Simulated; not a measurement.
# Cd4P6Br2, r2SCAN with spin-orbit coupling: a self-consistent calculation at fixed positions

Program: an electronic-structure code (development build), plane waves with its own PAW datasets. The cell matches entry 1001296 of the Crystallography Open Database, at 0.998 times its volume per atom.

## Input

Lengths are in Å, energies in eV and positions fractional. Keys for the starting density, mixing and convergence are left out.

```yaml
crystal:
  lattice:
    - [4.035646, 4.540789, 0.0]
    - [4.035646, -4.540789, 0.0]
    - [1.346148, 0.0, -7.407351]
  atoms:
    - { symbol: Cd, position: [0.147, 0.853, 0.0] }
    - { symbol: Cd, position: [0.853, 0.147, 0.5] }
    - { symbol: Cd, position: [0.651, 0.357, 0.92] }
    - { symbol: Cd, position: [0.357, 0.651, 0.42] }
    - { symbol: P, position: [0.168, 0.092, 0.685] }
    - { symbol: P, position: [0.092, 0.168, 0.185] }
    - { symbol: P, position: [0.042, 0.458, 0.995] }
    - { symbol: P, position: [0.458, 0.042, 0.495] }
    - { symbol: P, position: [0.418, 0.338, 0.21] }
    - { symbol: P, position: [0.338, 0.418, 0.71] }
    - { symbol: Br, position: [0.623, 0.875, 0.93] }
    - { symbol: Br, position: [0.875, 0.623, 0.43] }
kpoints:
  mp_grid: { grid: [3, 3, 3], shift: [0.5, 0.5, 0.5] }
magnetization:
  noncollinear: true
  spin_orbit: true
scf:
  occupations: { method: fermi_dirac, width: 0.1412 }
hamiltonian:
  pseudopotentials: { kind: paw_fr }
  xc: r2scan
basis:
  ecutwfc: 500
```

## Result

- Free energy: -43175.9076 eV per cell, -3597.9923 eV per atom (its zero depends on the PAW datasets)
- Energy extrapolated to zero smearing: -43175.9045 eV per cell
- Valence electrons: 124
- k-points at the start of the run: 10
- Spin: spinor wavefunctions, with every site's spin moment under 0.01 μB

Electrons near each atom are the smooth valence density's integral over a sphere (radii in Å: Cd 1.40, P 1.39, Br 1.40). The spheres may overlap, only waves up to 11 Å⁻¹ are summed, and the values aren't ionic charges.

| Atom | Electrons |
|---|---|
| Cd 1 | 18.81 |
| Cd 2 | 18.81 |
| Cd 3 | 18.80 |
| Cd 4 | 18.80 |
| P 5 | 4.79 |
| P 6 | 4.79 |
| P 7 | 4.59 |
| P 8 | 4.59 |
| P 9 | 4.58 |
| P 10 | 4.58 |
| Br 11 | 6.10 |
| Br 12 | 6.10 |

Long-wave Fourier components of the smooth valence density, as the integral over the cell of the density times exp(-iG·r), in electrons:

| h k l | d, Å | Re | Im |
|---|---|---|---|
| 0 1 0 | 5.978 | -0.33 | -4.12 |
| 1 0 0 | 5.978 | -0.33 | -4.12 |
| 0 1 1 | 4.992 | 10.0 | 5.14 |
| 1 0 1 | 4.992 | -10.0 | -5.14 |
| 1 -1 0 | 4.541 | -12.4 | 0.00 |
| 0 1 -1 | 4.373 | -11.1 | 0.29 |
| 1 0 -1 | 4.373 | 11.1 | -0.29 |
| 1 1 0 | 3.971 | 48.2 | -1.65 |
| 1 -1 1 | 3.871 | 10.5 | -45.3 |
| 1 -1 -1 | 3.871 | -10.5 | -45.3 |
| 0 0 2 | 3.704 | 48.7 | 25.9 |
| 0 1 2 | 3.357 | 1.09 | -8.45 |
| 1 0 2 | 3.357 | 1.09 | -8.45 |
| 0 2 0 | 2.989 | -11.5 | 0.29 |

This state isn't known to be the ground state.
